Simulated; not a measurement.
# Si2Ni4, a composed functional +U: a self-consistent calculation at fixed positions

Program: an electronic-structure code (development build), plane waves with its own PAW datasets. The cell matches entry 1523551 of the Crystallography Open Database, at 1.007 times its volume per atom.

## Input

Lengths are in Å, energies in eV and positions fractional. Keys for the starting density, mixing and convergence are left out.

```yaml
crystal:
  lattice:
    - [3.84470651, 0.0, 0.0]
    - [-1.92235326, 3.32961005, 0.0]
    - [0.0, 0.0, 4.9592304]
  atoms:
    - { symbol: Si, position: [0.3333, 0.6667, 0.75] }
    - { symbol: Si, position: [0.6666, 0.3333, 0.25] }
    - { symbol: Ni, position: [0.0, 0.0, 0.0] }
    - { symbol: Ni, position: [0.0, 0.0, 0.5] }
    - { symbol: Ni, position: [0.3333, 0.6667, 0.25] }
    - { symbol: Ni, position: [0.6666, 0.3333, 0.75] }
kpoints:
  mp_grid: { grid: [5, 5, 4], shift: [0.0, 0.0, 0.0] }
magnetization:
  spin_polarized: false
scf:
  occupations: { method: gaussian, width: 0.1314 }
hamiltonian:
  pseudopotentials: { kind: paw }
  xc: { exchange: { slater: 0.88, b88: 0.12 }, correlation: lyp }
  hubbard:
    projectors: all-electron-ortho-atomic
    sites: [{ species: Ni, l: d, u_eff: 4.55 }]
basis:
  ecutwfc: 420
```

## Result

- Free energy: -24220.1711 eV per cell, -4036.6952 eV per atom (its zero depends on the PAW datasets)
- Energy extrapolated to zero smearing: -24220.1616 eV per cell
- Valence electrons: 80
- k-points at the start of the run: 27
- Spin: not polarised

Electrons near each atom are the smooth valence density's integral over a sphere (radii in Å: Si 1.40, Ni 1.38). The spheres may overlap, only waves up to 11 Å⁻¹ are summed, and the values aren't ionic charges.

| Atom | Electrons |
|---|---|
| Si 1 | 3.94 |
| Si 2 | 3.94 |
| Ni 3 | 18.18 |
| Ni 4 | 18.18 |
| Ni 5 | 18.45 |
| Ni 6 | 18.45 |

Eigenvalues of the Hubbard occupation matrices (for one spin):

- Ni 3 3d: 0.89 0.89 0.91 0.91 0.93
- Ni 4 3d: 0.89 0.89 0.91 0.91 0.93
- Ni 5 3d: 0.87 0.89 0.89 0.94 0.94
- Ni 6 3d: 0.87 0.89 0.89 0.94 0.94

Long-wave Fourier components of the smooth valence density, as its integral over the cell times exp(-iG·r), in electrons:

| h k l | d, Å | Re | Im |
|---|---|---|---|
| 1 0 0 | 3.330 | 13.0 | 0.00 |
| 1 -1 0 | 3.330 | 13.0 | 0.00 |
| 0 1 0 | 3.330 | 13.0 | 0.00 |
| 1 0 1 | 2.764 | -21.4 | -0.01 |
| 1 0 -1 | 2.764 | 21.4 | 0.01 |
| 1 -1 1 | 2.764 | 21.4 | 0.01 |
| 1 -1 -1 | 2.764 | -21.4 | -0.01 |
| 0 1 1 | 2.764 | 21.4 | 0.00 |
| 0 1 -1 | 2.764 | -21.4 | 0.00 |
| 0 0 2 | 2.480 | -1.07 | 0.00 |
| 1 0 2 | 1.989 | 31.4 | 0.00 |
| 1 0 -2 | 1.989 | 31.4 | 0.00 |
| 1 -1 2 | 1.989 | 31.4 | 0.00 |
| 1 -1 -2 | 1.989 | 31.4 | 0.00 |

This state isn't known to be the ground state.
